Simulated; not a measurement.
# Cd3Zr, r2SCAN: a self-consistent calculation at fixed positions

Program: an electronic-structure code (development build), plane waves with its own PAW datasets. The cell is a known structure type with other elements put in, at an estimated volume. It was generated, and needn't be a real material.

## Input

Lengths are in Å, energies in eV and positions fractional. Keys for the starting density, mixing and convergence are left out.

```yaml
crystal:
  lattice:
    - [4.581906, 0.0, 0.0]
    - [0.0, 4.581906, 0.0]
    - [0.0, 0.0, 4.581906]
  atoms:
    - { symbol: Cd, position: [0.0, 0.5, 0.5] }
    - { symbol: Cd, position: [0.5, 0.0, 0.5] }
    - { symbol: Cd, position: [0.5, 0.5, 0.0] }
    - { symbol: Zr, position: [0.0, 0.0, 0.0] }
kpoints:
  mp_grid: { grid: [4, 4, 4], shift: [0.5, 0.5, 0.5] }
magnetization:
  spin_polarized: false
scf:
  occupations: { method: cold, width: 0.0923 }
  lower_state_search: "off"
hamiltonian:
  pseudopotentials: { kind: paw }
  xc: r2scan
basis:
  ecutwfc: 500
```

## Result

- Free energy: -28999.8634 eV per cell, -7249.9658 eV per atom (its zero depends on the PAW datasets)
- Energy extrapolated to zero smearing: -28999.8673 eV per cell
- Valence electrons: 72
- k-points at the start of the run: 4
- Spin: not polarised

Electrons near each atom are the smooth valence density's integral over a sphere (radii in Å: Cd 1.40, Zr 1.40). The spheres may overlap, only waves up to 11 Å⁻¹ are summed, and the values aren't ionic charges.

| Atom | Electrons |
|---|---|
| Cd 1 | 18.73 |
| Cd 2 | 18.73 |
| Cd 3 | 18.73 |
| Zr 4 | 9.74 |

Long-wave Fourier components of the smooth valence density, as the integral over the cell of the density times exp(-iG·r), in electrons:

| h k l | d, Å | Re | Im |
|---|---|---|---|
| 0 0 1 | 4.582 | -8.10 | 0.00 |
| 0 1 0 | 4.582 | -8.10 | 0.00 |
| 1 0 0 | 4.582 | -8.10 | 0.00 |
| 0 1 1 | 3.240 | -7.91 | 0.00 |
| 0 1 -1 | 3.240 | -7.91 | 0.00 |
| 1 0 1 | 3.240 | -7.91 | 0.00 |
| 1 0 -1 | 3.240 | -7.91 | 0.00 |
| 1 1 0 | 3.240 | -7.91 | 0.00 |
| 1 -1 0 | 3.240 | -7.91 | 0.00 |
| 1 1 1 | 2.645 | 41.6 | 0.00 |
| 1 1 -1 | 2.645 | 41.6 | 0.00 |
| 1 -1 1 | 2.645 | 41.6 | 0.00 |
| 1 -1 -1 | 2.645 | 41.6 | 0.00 |
| 0 0 2 | 2.291 | 36.3 | 0.00 |

This state isn't known to be the ground state.
